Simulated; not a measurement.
# Fe4C4O12, PBE +U: a self-consistent calculation at fixed positions

Program: an electronic-structure code (development build), plane waves with its own PAW datasets. The cell matches entry 9014204 of the Crystallography Open Database, at 1.003 times its volume per atom.

## Input

Lengths are in Å, energies in eV and positions fractional. Keys for the starting density, mixing and convergence are left out.

```yaml
crystal:
  lattice:
    - [2.1809312, 1.25916498, 4.21039829]
    - [-4.36186241, 2.51832997, 8.42079657]
    - [0.0, -2.51831996, 4.21039829]
  atoms:
    - { symbol: Fe, position: [0.0, 0.0, 0.0] }
    - { symbol: Fe, position: [0.0, 0.5, 0.0] }
    - { symbol: Fe, position: [0.5, 0.25, 0.5] }
    - { symbol: Fe, position: [0.5, 0.75, 0.5] }
    - { symbol: C, position: [0.25, 0.125, 0.25] }
    - { symbol: C, position: [0.25, 0.625, 0.25] }
    - { symbol: C, position: [0.75, 0.375, 0.75] }
    - { symbol: C, position: [0.75, 0.875, 0.75] }
    - { symbol: O, position: [0.5401, 0.47995, 0.25] }
    - { symbol: O, position: [0.5401, 0.97995, 0.25] }
    - { symbol: O, position: [0.25, 0.27005, 0.9599] }
    - { symbol: O, position: [0.25, 0.77005, 0.9599] }
    - { symbol: O, position: [0.9599, 0.125, 0.5401] }
    - { symbol: O, position: [0.9599, 0.625, 0.5401] }
    - { symbol: O, position: [0.4599, 0.02005, 0.75] }
    - { symbol: O, position: [0.4599, 0.52005, 0.75] }
    - { symbol: O, position: [0.75, 0.22995, 0.0401] }
    - { symbol: O, position: [0.75, 0.72995, 0.0401] }
    - { symbol: O, position: [0.0401, 0.375, 0.4599] }
    - { symbol: O, position: [0.0401, 0.875, 0.4599] }
kpoints:
  mp_grid: { grid: [5, 3, 5], shift: [0.5, 0.0, 0.5] }
magnetization:
  spin_polarized: false
scf:
  occupations: { method: fermi_dirac }
hamiltonian:
  pseudopotentials: { kind: paw }
  xc: pbe
  hubbard:
    projectors: all-electron-ortho-atomic
    sites: [{ species: Fe, l: d, u_eff: 1.9 }]
basis:
  ecutwfc: 420
```

## Result

- Free energy: -25718.4086 eV per cell, -1285.9204 eV per atom (its zero depends on the PAW datasets)
- Energy extrapolated to zero smearing: -25718.4084 eV per cell
- Valence electrons: 152
- k-points at the start of the run: 24
- Spin: not polarised

Electrons near each atom are the smooth valence density's integral over a sphere (radii in Å: Fe 1.40, C 1.06, O 0.95). The spheres may overlap, only waves up to 11 Å⁻¹ are summed, and the values aren't ionic charges.

| Atom | Electrons |
|---|---|
| Fe 1 | 17.47 |
| Fe 2 | 17.47 |
| Fe 3 | 17.47 |
| Fe 4 | 17.47 |
| C 5 | 6.27 |
| C 6 | 6.27 |
| C 7 | 6.27 |
| C 8 | 6.27 |
| O 9 | 6.13 |
| O 10 | 6.13 |
| O 11 | 6.13 |
| O 12 | 6.13 |
| O 13 | 6.13 |
| O 14 | 6.13 |
| O 15 | 6.13 |
| O 16 | 6.13 |
| O 17 | 6.13 |
| O 18 | 6.13 |
| O 19 | 6.13 |
| O 20 | 6.13 |

Eigenvalues of the Hubbard occupation matrices (for one spin):

- Fe 1 3d: 0.23 0.23 0.96 0.96 0.96
- Fe 2 3d: 0.23 0.23 0.96 0.96 0.96
- Fe 3 3d: 0.23 0.23 0.96 0.96 0.96
- Fe 4 3d: 0.23 0.23 0.96 0.96 0.96

Long-wave Fourier components of the smooth valence density, as its integral over the cell times exp(-iG·r), in electrons:

| h k l | d, Å | Re | Im |
|---|---|---|---|
| 0 2 1 | 3.242 | 29.6 | 0.00 |
| 1 2 0 | 3.242 | 29.6 | 0.00 |
| 1 0 1 | 3.242 | 29.6 | 0.00 |
| 1 4 1 | 2.423 | 53.6 | 0.00 |
| 1 2 2 | 2.423 | 53.6 | 0.00 |
| 2 2 1 | 2.423 | 53.6 | 0.00 |
| 1 0 -1 | 2.181 | 23.3 | 0.00 |
| 1 -2 0 | 2.181 | 23.3 | 0.00 |
| 0 2 -1 | 2.181 | 23.3 | 0.00 |
| 2 4 2 | 2.105 | -8.41 | 0.00 |
| 0 4 1 | 1.937 | 28.2 | 0.00 |
| 1 4 0 | 1.937 | -28.2 | 0.00 |
| 0 2 2 | 1.937 | -28.2 | 0.00 |
| 2 2 0 | 1.937 | 28.2 | 0.00 |

This state isn't known to be the ground state.
